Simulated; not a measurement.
# Ag2Hg2As2S6, r2SCAN: a self-consistent calculation at fixed positions

Program: an electronic-structure code (development build), plane waves with its own PAW datasets. The cell is strained, with displaced atoms. It was generated, and needn't be a real material.

## Input

Lengths are in Å, energies in eV and positions fractional. Keys for the starting density, mixing and convergence are left out.

```yaml
crystal:
  lattice:
    - [-7.683671, -0.007919, 0.033823]
    - [-1.422234, -5.622824, 2.991666]
    - [-1.410675, 5.628911, 3.008518]
  atoms:
    - { symbol: Ag, position: [0.718333, 0.984734, 0.007454] }
    - { symbol: Ag, position: [0.240949, 0.978325, 0.961789] }
    - { symbol: Hg, position: [0.180964, 0.697351, 0.342577] }
    - { symbol: Hg, position: [0.706681, 0.33205, 0.673361] }
    - { symbol: As, position: [0.714052, 0.694925, 0.398244] }
    - { symbol: As, position: [0.22989, 0.374556, 0.625141] }
    - { symbol: S, position: [0.551664, 0.448001, 0.465418] }
    - { symbol: S, position: [0.098728, 0.404913, 0.395835] }
    - { symbol: S, position: [0.005149, 0.169104, 0.724923] }
    - { symbol: S, position: [0.523729, 0.77633, 0.199468] }
    - { symbol: S, position: [0.604886, 0.989662, 0.698482] }
    - { symbol: S, position: [0.069251, 0.760182, 0.027631] }
kpoints:
  mp_grid: { grid: [3, 4, 4], shift: [0.0, 0.0, 0.0] }
magnetization:
  spin_polarized: false
scf:
  occupations: { method: gaussian, width: 0.0781 }
  lower_state_search: "off"
hamiltonian:
  pseudopotentials: { kind: paw }
  xc: r2scan
basis:
  ecutwfc: 500
```

## Result

- Free energy: -58025.6544 eV per cell, -4835.4712 eV per atom (its zero depends on the PAW datasets)
- Energy extrapolated to zero smearing: -58025.6544 eV per cell
- Valence electrons: 144
- k-points at the start of the run: 26
- Spin: not polarised

Electrons near each atom are the smooth valence density's integral over a sphere (radii in Å: Ag 1.40, Hg 1.40, As 1.40, S 1.32). The spheres may overlap, only waves up to 11 Å⁻¹ are summed, and the values aren't ionic charges.

| Atom | Electrons |
|---|---|
| Ag 1 | 17.98 |
| Ag 2 | 18.06 |
| Hg 3 | 18.66 |
| Hg 4 | 18.72 |
| As 5 | 14.88 |
| As 6 | 14.21 |
| S 7 | 5.46 |
| S 8 | 5.69 |
| S 9 | 5.27 |
| S 10 | 5.30 |
| S 11 | 6.21 |
| S 12 | 5.44 |

Long-wave Fourier components of the smooth valence density, as the integral over the cell of the density times exp(-iG·r), in electrons:

| h k l | d, Å | Re | Im |
|---|---|---|---|
| 1 0 0 | 6.934 | -1.08 | 0.74 |
| 0 1 -1 | 5.626 | 8.43 | 3.01 |
| 0 0 1 | 5.292 | -8.36 | 5.27 |
| 1 0 1 | 5.283 | -8.06 | -5.16 |
| 1 1 0 | 5.282 | 5.06 | 6.23 |
| 0 1 0 | 5.279 | 5.16 | 9.47 |
| 1 1 -1 | 4.375 | -4.46 | -7.49 |
| 1 -1 1 | 4.362 | -2.49 | -2.68 |
| 1 0 -1 | 3.599 | 8.05 | 1.75 |
| 2 1 0 | 3.594 | 1.06 | 2.35 |
| 1 -1 0 | 3.592 | -9.52 | 2.21 |
| 2 0 1 | 3.591 | -5.35 | 2.81 |
| 2 0 0 | 3.467 | -54.8 | -43.8 |
| 1 1 1 | 3.318 | 6.70 | 2.47 |

This state isn't known to be the ground state.
